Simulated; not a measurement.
# Au4Si2, a composed functional: a self-consistent calculation at fixed positions

Program: an electronic-structure code (development build), plane waves with its own PAW datasets. The cell is a known structure type with other elements put in, at an estimated volume. It was generated, and needn't be a real material.

## Input

Lengths are in Å, energies in eV and positions fractional. Keys for the starting density, mixing and convergence are left out.

```yaml
crystal:
  lattice:
    - [-3.091885, 3.091885, 2.571012]
    - [3.091885, -3.091885, 2.571012]
    - [3.091885, 3.091885, -2.571012]
  atoms:
    - { symbol: Au, position: [0.417, 0.417, 0.334] }
    - { symbol: Au, position: [0.583, 0.917, 0.0] }
    - { symbol: Au, position: [0.083, 0.083, 0.666] }
    - { symbol: Au, position: [0.917, 0.583, 0.0] }
    - { symbol: Si, position: [0.0, 0.5, 0.5] }
    - { symbol: Si, position: [0.5, 0.0, 0.5] }
kpoints:
  mp_grid: { grid: [5, 5, 4], shift: [0.0, 0.0, 0.0] }
magnetization:
  spin_polarized: false
scf:
  occupations: { method: fermi_dirac }
  lower_state_search: "off"
hamiltonian:
  pseudopotentials: { kind: paw }
  xc: { exchange: { rpbe: 0.39, pbe: 0.61 }, correlation: lyp }
basis:
  ecutwfc: 420
```

## Result

- Free energy: -53834.2563 eV per cell, -8972.3761 eV per atom (its zero depends on the PAW datasets)
- Energy extrapolated to zero smearing: -53834.2158 eV per cell
- Valence electrons: 84
- k-points at the start of the run: 33
- Spin: not polarised

Electrons near each atom are the smooth valence density's integral over a sphere (radii in Å: Au 1.40, Si 1.40). The spheres may overlap, only waves up to 11 Å⁻¹ are summed, and the values aren't ionic charges.

| Atom | Electrons |
|---|---|
| Au 1 | 17.94 |
| Au 2 | 17.94 |
| Au 3 | 17.94 |
| Au 4 | 17.94 |
| Si 5 | 3.63 |
| Si 6 | 3.63 |

Long-wave Fourier components of the smooth valence density, as its integral over the cell times exp(-iG·r), in electrons:

| h k l | d, Å | Re | Im |
|---|---|---|---|
| 0 0 1 | 4.373 | 10.5 | 0.00 |
| 1 -1 0 | 4.373 | 10.5 | 0.00 |
| 1 -1 1 | 3.092 | -22.0 | 0.00 |
| 1 -1 -1 | 3.092 | -22.0 | 0.00 |
| 1 1 -1 | 2.571 | -39.0 | 0.00 |
| 0 1 1 | 2.436 | 0.00 | 28.2 |
| 0 1 -2 | 2.436 | 0.00 | 28.2 |
| 1 0 1 | 2.436 | 0.00 | 28.2 |
| 1 0 -2 | 2.436 | 0.00 | 28.2 |
| 1 -2 0 | 2.436 | 0.00 | 28.2 |
| 1 -2 1 | 2.436 | 0.00 | 28.2 |
| 2 -1 0 | 2.436 | 0.00 | -28.2 |
| 2 -1 -1 | 2.436 | 0.00 | -28.2 |
| 0 2 -1 | 2.216 | -8.63 | 0.00 |

This state isn't known to be the ground state.
